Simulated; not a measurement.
# Rb2KF6Ta, a composed functional: a self-consistent calculation at fixed positions

Program: an electronic-structure code (development build), plane waves with its own PAW datasets. The cell is disordered. It was generated, and needn't be a real material.

## Input

Lengths are in Å, energies in eV and positions fractional. Keys for the starting density, mixing and convergence are left out.

```yaml
crystal:
  lattice:
    - [5.819267, 0.096726, -0.296301]
    - [0.022939, 6.779475, -0.128775]
    - [0.265132, 0.711261, 4.952461]
  atoms:
    - { symbol: Rb, position: [0.558778, 0.274653, 0.086314] }
    - { symbol: Rb, position: [0.059224, 0.571948, 0.298063] }
    - { symbol: K, position: [0.530752, 0.872602, 0.633024] }
    - { symbol: F, position: [0.415025, 0.376352, 0.567207] }
    - { symbol: F, position: [0.703135, 0.398103, 0.579283] }
    - { symbol: F, position: [0.943648, 0.821905, 0.829541] }
    - { symbol: F, position: [0.988776, 0.949606, 0.409809] }
    - { symbol: F, position: [0.457955, 0.757273, 0.160341] }
    - { symbol: F, position: [0.906324, 0.491988, 0.813526] }
    - { symbol: Ta, position: [0.062383, 0.160924, 0.782131] }
kpoints:
  mp_grid: { grid: [3, 3, 4], shift: [0.5, 0.0, 0.0] }
magnetization:
  spin_polarized: false
scf:
  occupations: { method: fermi_dirac }
  lower_state_search: "off"
hamiltonian:
  pseudopotentials: { kind: paw }
  xc: { exchange: r2scan, correlation: pbe }
basis:
  ecutwfc: 500
```

## Result

- Free energy: -22894.7410 eV per cell, -2289.4741 eV per atom (its zero depends on the PAW datasets)
- Energy extrapolated to zero smearing: -22894.6403 eV per cell
- Valence electrons: 82
- k-points at the start of the run: 19
- Spin: not polarised

Electrons near each atom are the smooth valence density's integral over a sphere (radii in Å: Rb 1.40, K 1.40, F 0.96, Ta 1.40). The spheres may overlap, only waves up to 11 Å⁻¹ are summed, and the values aren't ionic charges.

| Atom | Electrons |
|---|---|
| Rb 1 | 7.51 |
| Rb 2 | 7.52 |
| K 3 | 7.83 |
| F 4 | 6.68 |
| F 5 | 6.69 |
| F 6 | 6.66 |
| F 7 | 6.65 |
| F 8 | 6.70 |
| F 9 | 6.68 |
| Ta 10 | 10.48 |

Long-wave Fourier components of the smooth valence density, as its integral over the cell times exp(-iG·r), in electrons:

| h k l | d, Å | Re | Im |
|---|---|---|---|
| 0 1 0 | 6.728 | -4.00 | -1.56 |
| 1 0 0 | 5.826 | 6.55 | 5.18 |
| 0 0 1 | 4.972 | -7.05 | 13.1 |
| 1 1 0 | 4.450 | 4.52 | -1.85 |
| 1 -1 0 | 4.360 | 3.71 | -6.22 |
| 0 1 1 | 4.257 | 9.88 | 3.68 |
| 1 0 1 | 3.787 | -4.06 | 8.83 |
| 0 1 -1 | 3.782 | -7.06 | 0.34 |
| 1 0 -1 | 3.778 | 8.69 | -9.39 |
| 1 1 1 | 3.462 | 4.20 | -7.82 |
| 1 -1 -1 | 3.413 | -8.45 | -6.69 |
| 0 2 0 | 3.364 | -2.30 | 17.2 |
| 1 1 -1 | 3.186 | -12.5 | 2.77 |
| 1 -1 1 | 3.158 | -1.95 | 8.13 |

This state isn't known to be the ground state.
